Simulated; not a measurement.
# LuSb, r2SCAN: a self-consistent calculation at fixed positions

Program: an electronic-structure code (development build), plane waves with its own PAW datasets. The cell is a known structure type with other elements put in, then strained and with its atoms displaced. It was generated, and needn't be a real material.

## Input

Lengths are in Å, energies in eV and positions fractional. Keys for the starting density, mixing and convergence are left out.

```yaml
crystal:
  lattice:
    - [0.05327, 3.207724, 3.246473]
    - [3.199326, 0.06004, 3.239702]
    - [3.202451, 3.204078, 0.056915]
  atoms:
    - { symbol: Lu, position: [0.00387, 0.046947, 0.96925] }
    - { symbol: Sb, position: [0.446456, 0.524162, 0.475174] }
kpoints:
  mp_grid: { grid: [5, 5, 5], shift: [0.5, 0.5, 0.5] }
magnetization:
  spin_polarized: false
scf:
  occupations: { method: fermi_dirac }
  lower_state_search: "off"
hamiltonian:
  pseudopotentials: { kind: paw }
  xc: r2scan
basis:
  ecutwfc: 500
```

## Result

- Free energy: -21244.9264 eV per cell, -10622.4632 eV per atom (its zero depends on the PAW datasets)
- Energy extrapolated to zero smearing: -21244.9255 eV per cell
- Valence electrons: 40
- k-points at the start of the run: 63
- Spin: not polarised

Electrons near each atom are the smooth valence density's integral over a sphere (radii in Å: Lu 1.40, Sb 1.40). The spheres may overlap, only waves up to 11 Å⁻¹ are summed, and the values aren't ionic charges.

| Atom | Electrons |
|---|---|
| Lu 1 | 22.66 |
| Sb 2 | 13.28 |

Long-wave Fourier components of the smooth valence density, as its integral over the cell times exp(-iG·r), in electrons:

| h k l | d, Å | Re | Im |
|---|---|---|---|
| 1 1 1 | 3.747 | 9.00 | -5.98 |
| 1 0 0 | 3.664 | 9.09 | -3.93 |
| 0 0 1 | 3.659 | 8.28 | 2.01 |
| 0 1 0 | 3.654 | 7.81 | -3.94 |
| 1 1 0 | 3.214 | 26.1 | -3.84 |
| 1 0 1 | 3.175 | 25.6 | 7.38 |
| 0 1 1 | 3.174 | 26.9 | -1.75 |
| 2 1 1 | 2.281 | 19.3 | 2.10 |
| 1 2 1 | 2.276 | 19.6 | -4.54 |
| 1 1 2 | 2.264 | 20.0 | 4.14 |
| 1 0 -1 | 2.241 | 20.2 | -1.84 |
| 0 1 -1 | 2.237 | 18.6 | -8.55 |
| 1 -1 0 | 2.225 | 19.2 | 6.80 |
| 2 2 1 | 1.956 | 6.31 | -8.13 |

This state isn't known to be the ground state.
